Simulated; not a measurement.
# LaBi2O4I, PBE: a self-consistent calculation at fixed positions

Program: an electronic-structure code (development build), plane waves with its own PAW datasets. The cell matches entry 1526533 of the Crystallography Open Database, at 1.033 times its volume per atom.

## Input

Lengths are in Å, energies in eV and positions fractional. Keys for the starting density, mixing and convergence are left out.

```yaml
crystal:
  lattice:
    - [4.043972, 0.0, 0.0]
    - [0.0, 4.043972, 0.0]
    - [0.0, 0.0, 9.759708]
  atoms:
    - { symbol: La, position: [0.0, 0.0, 0.0] }
    - { symbol: Bi, position: [0.5, 0.5, 0.7344] }
    - { symbol: Bi, position: [0.5, 0.5, 0.2656] }
    - { symbol: O, position: [0.5, 0.0, 0.847] }
    - { symbol: O, position: [0.0, 0.5, 0.847] }
    - { symbol: O, position: [0.5, 0.0, 0.153] }
    - { symbol: O, position: [0.0, 0.5, 0.153] }
    - { symbol: I, position: [0.0, 0.0, 0.5] }
kpoints:
  mp_grid: { grid: [5, 5, 2], shift: [0.0, 0.0, 0.5] }
magnetization:
  spin_polarized: false
scf:
  occupations: { method: fermi_dirac }
  lower_state_search: "off"
hamiltonian:
  pseudopotentials: { kind: paw }
  xc: pbe
basis:
  ecutwfc: 420
```

## Result

- Free energy: -40830.9864 eV per cell, -5103.8733 eV per atom (its zero depends on the PAW datasets)
- Energy extrapolated to zero smearing: -40830.9863 eV per cell
- Valence electrons: 82
- k-points at the start of the run: 6
- Spin: not polarised

Electrons near each atom are the smooth valence density's integral over a sphere (radii in Å: La 1.40, Bi 1.40, O 0.95, I 1.40). The spheres may overlap, only waves up to 11 Å⁻¹ are summed, and the values aren't ionic charges.

| Atom | Electrons |
|---|---|
| La 1 | 8.22 |
| Bi 2 | 12.62 |
| Bi 3 | 12.62 |
| O 4 | 5.64 |
| O 5 | 5.64 |
| O 6 | 5.64 |
| O 7 | 5.64 |
| I 8 | 15.11 |

Long-wave Fourier components of the smooth valence density, as its integral over the cell times exp(-iG·r), in electrons:

| h k l | d, Å | Re | Im |
|---|---|---|---|
| 0 0 1 | 9.760 | 4.47 | 0.00 |
| 0 0 2 | 4.880 | -8.75 | 0.00 |
| 0 1 0 | 4.044 | -1.37 | 0.00 |
| 1 0 0 | 4.044 | -1.37 | 0.00 |
| 0 1 1 | 3.736 | -4.40 | 0.00 |
| 0 1 -1 | 3.736 | -4.40 | 0.00 |
| 1 0 1 | 3.736 | -4.40 | 0.00 |
| 1 0 -1 | 3.736 | -4.40 | 0.00 |
| 0 0 3 | 3.253 | -19.7 | 0.00 |
| 0 1 2 | 3.114 | 30.7 | 0.00 |
| 0 1 -2 | 3.114 | 30.7 | 0.00 |
| 1 0 2 | 3.114 | 30.7 | 0.00 |
| 1 0 -2 | 3.114 | 30.7 | 0.00 |
| 1 1 0 | 2.860 | 10.7 | 0.00 |

This state isn't known to be the ground state.
